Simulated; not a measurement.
# WC15, LDA: a self-consistent calculation at fixed positions

Program: an electronic-structure code (development build), plane waves with its own PAW datasets. The cell is a crystal's, with a point defect. It was generated, and needn't be a real material.

## Input

Lengths are in Å, energies in eV and positions fractional. Keys for the starting density, mixing and convergence are left out.

```yaml
crystal:
  lattice:
    - [0.0, 3.61004821, 3.61004821]
    - [3.61004821, 0.0, 3.61004821]
    - [3.61004821, 3.61004821, 0.0]
  atoms:
    - { symbol: W, position: [0.0, 0.0, 0.0], spin: 1.0 }
    - { symbol: C, position: [0.0, 0.0, 0.5] }
    - { symbol: C, position: [0.0, 0.5, 0.0] }
    - { symbol: C, position: [0.0, 0.5, 0.5] }
    - { symbol: C, position: [0.5, 0.0, 0.0] }
    - { symbol: C, position: [0.5, 0.0, 0.5] }
    - { symbol: C, position: [0.5, 0.5, 0.0] }
    - { symbol: C, position: [0.5, 0.5, 0.5] }
    - { symbol: C, position: [0.131074885, 0.131074885, 0.131074885] }
    - { symbol: C, position: [0.131074885, 0.131074885, 0.606775344] }
    - { symbol: C, position: [0.131074885, 0.606775344, 0.131074885] }
    - { symbol: C, position: [0.125, 0.625, 0.625] }
    - { symbol: C, position: [0.606775344, 0.131074885, 0.131074885] }
    - { symbol: C, position: [0.625, 0.125, 0.625] }
    - { symbol: C, position: [0.625, 0.625, 0.125] }
    - { symbol: C, position: [0.625, 0.625, 0.625] }
kpoints:
  mp_grid: { grid: [4, 4, 4], shift: [0.0, 0.0, 0.0] }
magnetization:
  spin_polarized: true
scf:
  occupations: { method: gaussian, width: 0.0129 }
hamiltonian:
  pseudopotentials: { kind: paw }
  xc: lda
basis:
  ecutwfc: 420
total_charge: 1
```

## Result

- Free energy: -13772.8044 eV per cell, -860.8003 eV per atom (its zero depends on the PAW datasets)
- Energy extrapolated to zero smearing: -13772.8041 eV per cell
- Valence electrons: 73
- k-points at the start of the run: 8
- Spin: collinear
- Total spin moment of the cell: about 0.2 μB

Electrons near each atom are the smooth valence density's integral over a sphere (radii in Å: W 1.40, C 1.06). The spheres may overlap, only waves up to 11 Å⁻¹ are summed, and the values aren't ionic charges. The spin moments are the program's own, from other spheres that don't overlap.

| Atom | Electrons | Spin moment, μB |
|---|---|---|
| W 1 | 15.93 | 0.04 |
| C 2 | 4.60 | 0.01 |
| C 3 | 4.60 | 0.01 |
| C 4 | 4.60 | 0.01 |
| C 5 | 4.60 | 0.01 |
| C 6 | 4.60 | 0.01 |
| C 7 | 4.60 | 0.01 |
| C 8 | 4.54 | 0.00 |
| C 9 | 5.20 | 0.00 |
| C 10 | 5.20 | 0.00 |
| C 11 | 5.20 | 0.00 |
| C 12 | 4.55 | 0.00 |
| C 13 | 5.20 | 0.00 |
| C 14 | 4.55 | 0.00 |
| C 15 | 4.55 | 0.00 |
| C 16 | 4.55 | 0.00 |

Long-wave Fourier components of the smooth valence density, as its integral over the cell times exp(-iG·r), in electrons:

| h k l | d, Å | Re | Im |
|---|---|---|---|
| 0 0 1 | 4.168 | 6.58 | -0.56 |
| 0 1 0 | 4.168 | 6.58 | -0.56 |
| 1 0 0 | 4.168 | 6.58 | -0.56 |
| 1 1 1 | 4.168 | 6.58 | 0.56 |
| 0 1 1 | 3.610 | 5.52 | 0.00 |
| 1 0 1 | 3.610 | 5.52 | 0.00 |
| 1 1 0 | 3.610 | 5.52 | 0.00 |
| 0 1 -1 | 2.553 | 4.40 | 0.00 |
| 1 0 -1 | 2.553 | 4.40 | 0.00 |
| 1 1 2 | 2.553 | 4.40 | 0.00 |
| 1 2 1 | 2.553 | 4.40 | 0.00 |
| 1 -1 0 | 2.553 | 4.40 | 0.00 |
| 2 1 1 | 2.553 | 4.40 | 0.00 |
| 0 1 2 | 2.177 | 3.19 | -0.04 |

This state isn't known to be the ground state.
